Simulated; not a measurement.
# P4U2, PBE: a self-consistent calculation at fixed positions

Program: an electronic-structure code (development build), plane waves with its own PAW datasets. The cell matches entry 9008338 of the Crystallography Open Database, at 1.022 times its volume per atom.

## Input

Lengths are in Å, energies in eV and positions fractional. Keys for the starting density, mixing and convergence are left out.

```yaml
crystal:
  lattice:
    - [3.83720694, 0.0, 0.0]
    - [0.0, 3.83720694, 0.0]
    - [0.0, 0.0, 7.81944217]
  atoms:
    - { symbol: P, position: [0.0, 0.0, 0.0] }
    - { symbol: P, position: [0.5, 0.5, 0.0] }
    - { symbol: P, position: [0.5, 0.0, 0.635] }
    - { symbol: P, position: [0.0, 0.5, 0.365] }
    - { symbol: U, position: [0.5, 0.0, 0.28] }
    - { symbol: U, position: [0.0, 0.5, 0.72] }
kpoints:
  mp_grid: { grid: [5, 5, 3], shift: [0.5, 0.5, 0.0] }
magnetization:
  spin_polarized: true
scf:
  occupations: { method: methfessel_paxton, width: 0.0925 }
hamiltonian:
  pseudopotentials: { kind: paw }
  xc: pbe
basis:
  ecutwfc: 420
```

## Result

- Free energy: -31208.6780 eV per cell, -5201.4463 eV per atom (its zero depends on the PAW datasets)
- Energy extrapolated to zero smearing: -31208.6786 eV per cell
- Valence electrons: 48
- k-points at the start of the run: 12
- Spin: collinear
- Total spin moment of the cell: about 2.5 μB

Electrons near each atom are the smooth valence density's integral over a sphere (radii in Å: P 1.39, U 1.40). The spheres may overlap, only waves up to 11 Å⁻¹ are summed, and the values aren't ionic charges. The spin moments are the program's own, from other spheres that don't overlap.

| Atom | Electrons | Spin moment, μB |
|---|---|---|
| P 1 | 4.49 | -0.03 |
| P 2 | 4.49 | -0.03 |
| P 3 | 4.71 | -0.07 |
| P 4 | 4.71 | -0.07 |
| U 5 | 10.95 | 1.14 |
| U 6 | 10.95 | 1.14 |

Long-wave Fourier components of the smooth valence density, as the integral over the cell of the density times exp(-iG·r), in electrons:

| h k l | d, Å | Re | Im |
|---|---|---|---|
| 0 0 1 | 7.819 | -1.63 | 0.00 |
| 0 0 2 | 3.910 | -9.81 | 0.00 |
| 0 1 1 | 3.445 | 0.00 | -9.59 |
| 0 1 -1 | 3.445 | 0.00 | 9.59 |
| 1 0 1 | 3.445 | 0.00 | 9.59 |
| 1 0 -1 | 3.445 | 0.00 | -9.59 |
| 0 1 2 | 2.739 | 0.00 | 0.44 |
| 0 1 -2 | 2.739 | 0.00 | -0.44 |
| 1 0 2 | 2.739 | 0.00 | -0.44 |
| 1 0 -2 | 2.739 | 0.00 | 0.44 |
| 1 1 0 | 2.713 | -8.96 | 0.00 |
| 1 -1 0 | 2.713 | -8.96 | 0.00 |
| 0 0 3 | 2.607 | 8.73 | 0.00 |
| 1 1 1 | 2.563 | 5.34 | 0.00 |

This state isn't known to be the ground state. An open f shell has many self-consistent states, and a run often ends in a higher one.
